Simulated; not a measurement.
# Yb2K2S4, PBE: a self-consistent calculation at fixed positions

Program: an electronic-structure code (development build), plane waves with its own PAW datasets. The cell is a known structure type with other elements put in, at an estimated volume. It was generated, and needn't be a real material.

## Input

Lengths are in Å, energies in eV and positions fractional. Keys for the starting density, mixing and convergence are left out.

```yaml
crystal:
  lattice:
    - [0.0, 7.05462639, 0.0]
    - [-2.03649596, 1.17577073, 7.08931866]
    - [2.03649596, 1.17577073, 7.08931866]
  atoms:
    - { symbol: Yb, position: [0.25, 0.25, 0.25], spin: 1.0 }
    - { symbol: Yb, position: [0.75, 0.75, 0.75], spin: -1.0 }
    - { symbol: K, position: [0.0, 0.0, 0.0] }
    - { symbol: K, position: [0.5, 0.5, 0.5] }
    - { symbol: S, position: [0.38191, 0.85427, 0.85427] }
    - { symbol: S, position: [0.88191, 0.35427, 0.35427] }
    - { symbol: S, position: [0.11809, 0.64573, 0.64573] }
    - { symbol: S, position: [0.61809, 0.14573, 0.14573] }
kpoints:
  mp_grid: { grid: [3, 5, 5], shift: [0.5, 0.0, 0.0] }
magnetization:
  spin_polarized: true
scf:
  occupations: { method: fermi_dirac, width: 0.0407 }
hamiltonian:
  pseudopotentials: { kind: paw }
  xc: pbe
total_charge: -1
basis:
  ecutwfc: 420
```

## Result

- Free energy: -34279.8967 eV per cell, -4284.9871 eV per atom (its zero depends on the PAW datasets)
- Energy extrapolated to zero smearing: -34279.8636 eV per cell
- Valence electrons: 91
- k-points at the start of the run: 24
- Spin: collinear
- Total spin moment of the cell: about -1.0 μB

Electrons near each atom are the smooth valence density's integral over a sphere (radii in Å: Yb 1.40, K 1.40, S 1.32). The spheres may overlap, only waves up to 11 Å⁻¹ are summed, and the values aren't ionic charges. The spin moments are the program's own, from other spheres that don't overlap.

| Atom | Electrons | Spin moment, μB |
|---|---|---|
| Yb 1 | 22.03 | -0.44 |
| Yb 2 | 22.03 | -0.44 |
| K 3 | 7.91 | 0.00 |
| K 4 | 7.91 | 0.00 |
| S 5 | 5.42 | -0.02 |
| S 6 | 5.42 | -0.02 |
| S 7 | 5.42 | -0.02 |
| S 8 | 5.42 | -0.02 |

Long-wave Fourier components of the smooth valence density, as its integral over the cell times exp(-iG·r), in electrons:

| h k l | d, Å | Re | Im |
|---|---|---|---|
| 0 1 1 | 7.089 | -33.8 | 0.00 |
| 0 2 2 | 3.545 | 35.3 | 0.00 |
| 1 0 1 | 3.480 | -22.9 | 0.00 |
| 1 1 0 | 3.480 | -22.9 | 0.00 |
| 2 0 0 | 3.480 | -22.9 | 0.00 |
| 1 0 -1 | 3.348 | 33.2 | 0.00 |
| 1 -1 0 | 3.348 | 33.2 | 0.00 |
| 2 1 1 | 3.348 | 33.2 | 0.00 |
| 1 1 2 | 2.939 | 52.2 | 0.00 |
| 1 2 1 | 2.939 | 52.2 | 0.00 |
| 2 -1 -1 | 2.939 | 52.2 | 0.00 |
| 1 -2 -1 | 2.715 | -18.0 | 0.00 |
| 1 -1 -2 | 2.715 | -18.0 | 0.00 |
| 2 2 2 | 2.715 | -18.0 | 0.00 |

This state isn't known to be the ground state.
